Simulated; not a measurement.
# B2Na2P4K4, a composed functional: a self-consistent calculation at fixed positions

Program: an electronic-structure code (development build), plane waves with its own PAW datasets. The cell is strained, with displaced atoms. It was generated, and needn't be a real material.

## Input

Lengths are in Å, energies in eV and positions fractional. Keys for the starting density, mixing and convergence are left out.

```yaml
crystal:
  lattice:
    - [-0.070517, 4.86471, -0.027047]
    - [6.194259, -2.52088, -0.060279]
    - [0.024076, 2.489321, -10.164322]
  atoms:
    - { symbol: B, position: [0.514736, 0.998708, 0.001145] }
    - { symbol: Na, position: [0.275014, 0.442914, 0.870471] }
    - { symbol: Na, position: [0.68967, 0.545771, 0.135001] }
    - { symbol: P, position: [0.466038, 0.305616, 0.378969] }
    - { symbol: P, position: [0.533233, 0.679357, 0.616481] }
    - { symbol: K, position: [0.994422, 0.854016, 0.824205] }
    - { symbol: K, position: [0.005685, 0.144076, 0.174218] }
    - { symbol: B, position: [0.517682, 0.494675, 0.500511] }
    - { symbol: P, position: [0.304503, 0.734143, 0.091511] }
    - { symbol: P, position: [0.660379, 0.242539, 0.907408] }
    - { symbol: K, position: [0.161654, 0.750041, 0.418753] }
    - { symbol: K, position: [0.815015, 0.226158, 0.588273] }
kpoints:
  mp_grid: { grid: [4, 3, 2], shift: [0.5, 0.5, 0.0] }
magnetization:
  spin_polarized: false
scf:
  occupations: { method: fermi_dirac, width: 0.0228 }
  lower_state_search: "off"
hamiltonian:
  pseudopotentials: { kind: paw }
  xc: { exchange: b88, correlation: lda }
basis:
  ecutwfc: 420
```

## Result

- Free energy: -12675.0541 eV per cell, -1056.2545 eV per atom (its zero depends on the PAW datasets)
- Energy extrapolated to zero smearing: -12675.0541 eV per cell
- Valence electrons: 80
- k-points at the start of the run: 12
- Spin: not polarised

Electrons near each atom are the smooth valence density's integral over a sphere (radii in Å: B 1.15, Na 1.40, P 1.39, K 1.40). The spheres may overlap, only waves up to 11 Å⁻¹ are summed, and the values aren't ionic charges.

| Atom | Electrons |
|---|---|
| B 1 | 2.99 |
| Na 2 | 8.34 |
| Na 3 | 8.35 |
| P 4 | 4.87 |
| P 5 | 4.96 |
| K 6 | 7.84 |
| K 7 | 7.85 |
| B 8 | 3.41 |
| P 9 | 4.71 |
| P 10 | 4.81 |
| K 11 | 7.88 |
| K 12 | 7.87 |

Long-wave Fourier components of the smooth valence density, as its integral over the cell times exp(-iG·r), in electrons:

| h k l | d, Å | Re | Im |
|---|---|---|---|
| 0 0 1 | 10.149 | 5.69 | 0.05 |
| 0 1 0 | 6.157 | -8.58 | -0.62 |
| 0 1 1 | 5.306 | -0.12 | 0.39 |
| 0 1 -1 | 5.222 | -0.48 | -1.42 |
| 0 0 2 | 5.074 | 5.40 | -0.33 |
| 1 -1 1 | 4.461 | 1.18 | 0.24 |
| 1 -1 0 | 4.453 | 3.46 | 0.12 |
| 1 0 1 | 4.390 | 0.53 | -0.41 |
| 1 0 0 | 4.358 | 1.56 | 0.08 |
| 0 1 2 | 3.951 | -6.04 | 0.28 |
| 0 1 -2 | 3.881 | 0.09 | 0.56 |
| 1 -1 2 | 3.794 | -3.79 | -0.74 |
| 1 -1 -1 | 3.779 | 13.2 | 1.81 |
| 1 0 2 | 3.765 | 10.5 | 1.13 |

This state isn't known to be the ground state.
